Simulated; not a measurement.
# H8Cl2N4Zn, PBE: a self-consistent calculation at fixed positions

Program: an electronic-structure code (development build), plane waves with its own PAW datasets. The cell is strained, with displaced atoms. It was generated, and needn't be a real material.

## Input

Lengths are in Å, energies in eV and positions fractional. Keys for the starting density, mixing and convergence are left out.

```yaml
crystal:
  lattice:
    - [4.592958, 4.132558, -0.069114]
    - [4.539557, -4.071942, 0.112704]
    - [1.104015, 0.098806, -4.090098]
  atoms:
    - { symbol: H, position: [0.332633, 0.989519, 0.488651] }
    - { symbol: H, position: [0.00186, 0.686478, 0.527159] }
    - { symbol: H, position: [0.676449, 0.99977, 0.51138] }
    - { symbol: H, position: [0.981492, 0.324393, 0.508606] }
    - { symbol: Cl, position: [0.313656, 0.27645, 0.989517] }
    - { symbol: Cl, position: [0.710011, 0.704189, 0.021484] }
    - { symbol: "N", position: [0.247832, 0.846944, 0.591328] }
    - { symbol: "N", position: [0.143228, 0.751607, 0.375435] }
    - { symbol: "N", position: [0.776511, 0.156152, 0.380172] }
    - { symbol: "N", position: [0.856061, 0.231698, 0.630858] }
    - { symbol: H, position: [0.381702, 0.736272, 0.679367] }
    - { symbol: H, position: [0.276334, 0.615788, 0.311464] }
    - { symbol: H, position: [0.654432, 0.26594, 0.315364] }
    - { symbol: H, position: [0.73446, 0.396229, 0.684166] }
    - { symbol: Zn, position: [0.004564, 0.986863, 0.974852] }
kpoints:
  mp_grid: { grid: [3, 3, 5], shift: [0.0, 0.5, 0.5] }
magnetization:
  spin_polarized: false
scf:
  occupations: { method: fermi_dirac }
  lower_state_search: "off"
hamiltonian:
  pseudopotentials: { kind: paw }
  xc: pbe
basis:
  ecutwfc: 420
```

## Result

- Free energy: -7144.7344 eV per cell, -476.3156 eV per atom (its zero depends on the PAW datasets)
- Energy extrapolated to zero smearing: -7144.7344 eV per cell
- Valence electrons: 54
- k-points at the start of the run: 23
- Spin: not polarised

Electrons near each atom are the smooth valence density's integral over a sphere (radii in Å: H 0.66, Cl 1.28, N 1.02, Zn 1.40). The spheres may overlap, only waves up to 11 Å⁻¹ are summed, and the values aren't ionic charges.

| Atom | Electrons |
|---|---|
| H 1 | 0.91 |
| H 2 | 0.93 |
| H 3 | 0.72 |
| H 4 | 0.99 |
| Cl 5 | 6.18 |
| Cl 6 | 6.19 |
| N 7 | 5.39 |
| N 8 | 5.35 |
| N 9 | 5.40 |
| N 10 | 5.39 |
| H 11 | 0.82 |
| H 12 | 0.78 |
| H 13 | 0.98 |
| H 14 | 0.68 |
| Zn 15 | 11.12 |

Long-wave Fourier components of the smooth valence density, as its integral over the cell times exp(-iG·r), in electrons:

| h k l | d, Å | Re | Im |
|---|---|---|---|
| 1 0 0 | 6.011 | 12.9 | 0.11 |
| 0 1 0 | 6.004 | 13.2 | 0.75 |
| 1 1 0 | 4.414 | 16.1 | 0.21 |
| 1 -1 0 | 4.099 | 4.01 | -1.59 |
| 0 0 1 | 4.092 | 3.79 | 0.86 |
| 1 0 1 | 3.764 | 3.15 | 1.56 |
| 0 1 1 | 3.628 | 4.97 | 1.55 |
| 1 1 1 | 3.477 | -1.19 | 2.16 |
| 0 1 -1 | 3.179 | 1.45 | -1.30 |
| 1 0 -1 | 3.098 | 1.70 | -0.83 |
| 2 0 0 | 3.005 | -6.07 | 1.60 |
| 0 2 0 | 3.002 | -7.65 | 0.12 |
| 1 -1 1 | 2.963 | 23.7 | -0.65 |
| 1 -1 -1 | 2.834 | 23.1 | -3.26 |

This state isn't known to be the ground state.
